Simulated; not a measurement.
# Bi2O4ClGd, PBE: a self-consistent calculation at fixed positions

Program: an electronic-structure code (development build), plane waves with its own PAW datasets. The cell is strained, with displaced atoms. It was generated, and needn't be a real material.

## Input

Lengths are in Å, energies in eV and positions fractional. Keys for the starting density, mixing and convergence are left out.

```yaml
crystal:
  lattice:
    - [3.876077, -0.065355, -0.028417]
    - [-0.065355, 4.015018, 0.042195]
    - [-0.065416, 0.097131, 8.919985]
  atoms:
    - { symbol: Bi, position: [0.49223, 0.43852, 0.707589] }
    - { symbol: Bi, position: [0.479592, 0.493922, 0.273173] }
    - { symbol: O, position: [0.46837, 0.952088, 0.868834] }
    - { symbol: O, position: [0.992974, 0.489425, 0.850607] }
    - { symbol: O, position: [0.521549, 0.97464, 0.1894] }
    - { symbol: O, position: [0.964182, 0.436592, 0.158694] }
    - { symbol: Cl, position: [0.015713, 0.969643, 0.472313] }
    - { symbol: Gd, position: [0.993847, 0.97079, 0.006752] }
kpoints:
  mp_grid: { grid: [5, 5, 2], shift: [0.0, 0.5, 0.0] }
magnetization:
  spin_polarized: false
scf:
  occupations: { method: fermi_dirac }
  lower_state_search: "off"
hamiltonian:
  pseudopotentials: { kind: paw }
  xc: pbe
basis:
  ecutwfc: 420
```

## Result

- Free energy: -37471.5934 eV per cell, -4683.9492 eV per atom (its zero depends on the PAW datasets)
- Energy extrapolated to zero smearing: -37471.2342 eV per cell
- Valence electrons: 79
- k-points at the start of the run: 26
- Spin: not polarised

Electrons near each atom are the smooth valence density's integral over a sphere (radii in Å: Bi 1.40, O 0.95, Cl 1.28, Gd 1.40). The spheres may overlap, only waves up to 11 Å⁻¹ are summed, and the values aren't ionic charges.

| Atom | Electrons |
|---|---|
| Bi 1 | 12.53 |
| Bi 2 | 12.88 |
| O 3 | 5.61 |
| O 4 | 5.60 |
| O 5 | 5.72 |
| O 6 | 5.70 |
| Cl 7 | 6.18 |
| Gd 8 | 15.87 |

Long-wave Fourier components of the smooth valence density, as its integral over the cell times exp(-iG·r), in electrons:

| h k l | d, Å | Re | Im |
|---|---|---|---|
| 0 0 1 | 8.918 | 17.4 | -3.55 |
| 0 0 2 | 4.459 | -9.12 | 0.24 |
| 0 1 0 | 4.013 | -1.63 | -0.87 |
| 1 0 0 | 3.874 | -2.07 | -0.66 |
| 0 1 1 | 3.688 | 12.6 | 0.84 |
| 0 1 -1 | 3.631 | 9.46 | 4.03 |
| 1 0 -1 | 3.572 | 10.6 | 1.63 |
| 1 0 1 | 3.535 | 13.2 | 1.41 |
| 0 1 2 | 3.014 | 23.3 | 7.99 |
| 0 0 3 | 2.973 | -0.11 | 4.00 |
| 0 1 -2 | 2.952 | 29.9 | 3.10 |
| 1 0 -2 | 2.945 | 25.5 | -0.35 |
| 1 0 2 | 2.904 | 29.7 | 1.36 |
| 1 -1 0 | 2.834 | 10.1 | -1.60 |

This state isn't known to be the ground state.
